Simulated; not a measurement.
# Cl, a composed functional: a self-consistent calculation at fixed positions

Program: an electronic-structure code (development build), plane waves with its own PAW datasets. The system is an isolated atom, molecule or cluster in a periodic box.

## Input

Lengths are in Å, energies in eV and positions fractional. Keys for the starting density, mixing and convergence are left out.

```yaml
crystal:
  lattice:
    - [8.491183, 0.0, 0.0]
    - [0.0, 11.683999, 0.0]
    - [0.0, 0.0, 11.208246]
  atoms:
    - { symbol: Cl, position: [0.412492, 0.753903, 0.988257] }
kpoints:
  mp_grid: { grid: [1, 1, 1], shift: [0.0, 0.0, 0.0] }
magnetization:
  spin_polarized: false
scf:
  occupations: { method: gaussian, width: 0.0522 }
  lower_state_search: "off"
hamiltonian:
  pseudopotentials: { kind: paw }
  xc: { exchange: r2scan, correlation: pbe }
basis:
  ecutwfc: 500
```

## Result

- Free energy: -1081.5812 eV per cell, -1081.5812 eV per atom (its zero depends on the PAW datasets)
- Energy extrapolated to zero smearing: -1081.5535 eV per cell
- Valence electrons: 7
- k-points at the start of the run: 1
- Spin: not polarised

Electrons near each atom are the smooth valence density's integral over a sphere (radii in Å: Cl 1.28). The spheres may overlap, only waves up to 11 Å⁻¹ are summed, and the values aren't ionic charges.

| Atom | Electrons |
|---|---|
| Cl 1 | 5.85 |

Long-wave Fourier components of the smooth valence density, as its integral over the cell times exp(-iG·r), in electrons:

| h k l | d, Å | Re | Im |
|---|---|---|---|
| 0 1 0 | 11.684 | 0.16 | 6.66 |
| 0 0 1 | 11.208 | 6.62 | 0.49 |
| 1 0 0 | 8.491 | -5.44 | -3.33 |
| 0 1 1 | 8.088 | -0.31 | 6.31 |
| 0 1 -1 | 8.088 | 0.62 | 6.29 |
| 1 1 0 | 6.869 | 3.05 | -5.26 |
| 1 -1 0 | 6.869 | -3.30 | 5.10 |
| 1 0 1 | 6.768 | -4.91 | -3.53 |
| 1 0 -1 | 6.768 | -5.38 | -2.77 |
| 1 1 1 | 5.857 | 3.25 | -4.76 |
| 1 1 -1 | 5.857 | 2.52 | -5.19 |
| 1 -1 1 | 5.857 | -3.48 | 4.60 |
| 1 -1 -1 | 5.857 | -2.77 | 5.06 |
| 0 2 0 | 5.842 | -5.76 | 0.28 |

This state isn't known to be the ground state.
